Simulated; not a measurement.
# Ag2Sb2Ba2, a composed functional: a self-consistent calculation at fixed positions

Program: an electronic-structure code (development build), plane waves with its own PAW datasets. The cell matches entry 1509224 of the Crystallography Open Database, at 1.023 times its volume per atom.

## Input

Lengths are in Å, energies in eV and positions fractional. Keys for the starting density, mixing and convergence are left out.

```yaml
crystal:
  lattice:
    - [2.437209, 4.221365, 0.0]
    - [-2.437209, 4.221365, 0.0]
    - [0.0, 0.0, 9.247993]
  atoms:
    - { symbol: Ag, position: [0.0, 0.0, 0.0] }
    - { symbol: Ag, position: [0.0, 0.0, 0.5] }
    - { symbol: Sb, position: [0.3333, 0.3334, 0.75] }
    - { symbol: Sb, position: [0.6666, 0.6667, 0.25] }
    - { symbol: Ba, position: [0.3333, 0.3334, 0.25] }
    - { symbol: Ba, position: [0.6666, 0.6667, 0.75] }
kpoints:
  mp_grid: { grid: [3, 3, 1], shift: [0, 0, 0] }
magnetization:
  spin_polarized: false
scf:
  occupations: { method: fermi_dirac }
hamiltonian:
  pseudopotentials: { kind: paw }
  xc:
    exchange: hjs_pbesol
    correlation: pbesol
    exx: { coeff: 0.152, omega: 0.239 }
basis:
  ecutwfc: 420
```

## Result

The hybrid ran on the mesh above. Its free energy and density were then corrected to a 4×4×2 mesh, by adding the change that a PBEsol run showed between the two meshes.

- Free energy: -39673.9103 eV per cell, -6612.3184 eV per atom (its zero depends on the PAW datasets)
- Valence electrons: 88
- k-points at the start of the run: 4
- Spin: not polarised

Electrons near each atom are the smooth valence density's integral over a sphere (radii in Å: Ag 1.40, Sb 1.40, Ba 1.40). The spheres may overlap, only waves up to 11 Å⁻¹ are summed, and the values aren't ionic charges.

| Atom | Electrons |
|---|---|
| Ag 1 | 17.88 |
| Ag 2 | 17.88 |
| Sb 3 | 13.30 |
| Sb 4 | 13.30 |
| Ba 5 | 7.60 |
| Ba 6 | 7.60 |

Long-wave Fourier components of the smooth valence density, as its integral over the cell times exp(-iG·r), in electrons:

| h k l | d, Å | Re | Im |
|---|---|---|---|
| 0 0 2 | 4.624 | -4.18 | 0.00 |
| 0 1 0 | 4.221 | 13.9 | 0.01 |
| 1 0 0 | 4.221 | 13.9 | -0.01 |
| 1 1 0 | 4.221 | 13.9 | 0.00 |
| 0 1 1 | 3.840 | 9.89 | 0.00 |
| 0 1 -1 | 3.840 | -9.89 | 0.00 |
| 1 0 1 | 3.840 | 9.89 | 0.00 |
| 1 0 -1 | 3.840 | -9.89 | 0.00 |
| 1 1 1 | 3.840 | -9.89 | 0.00 |
| 1 1 -1 | 3.840 | 9.89 | 0.00 |
| 0 1 2 | 3.118 | 38.8 | 0.00 |
| 0 1 -2 | 3.118 | 38.8 | 0.00 |
| 1 0 2 | 3.118 | 38.8 | 0.00 |
| 1 0 -2 | 3.118 | 38.8 | 0.00 |

This state isn't known to be the ground state.
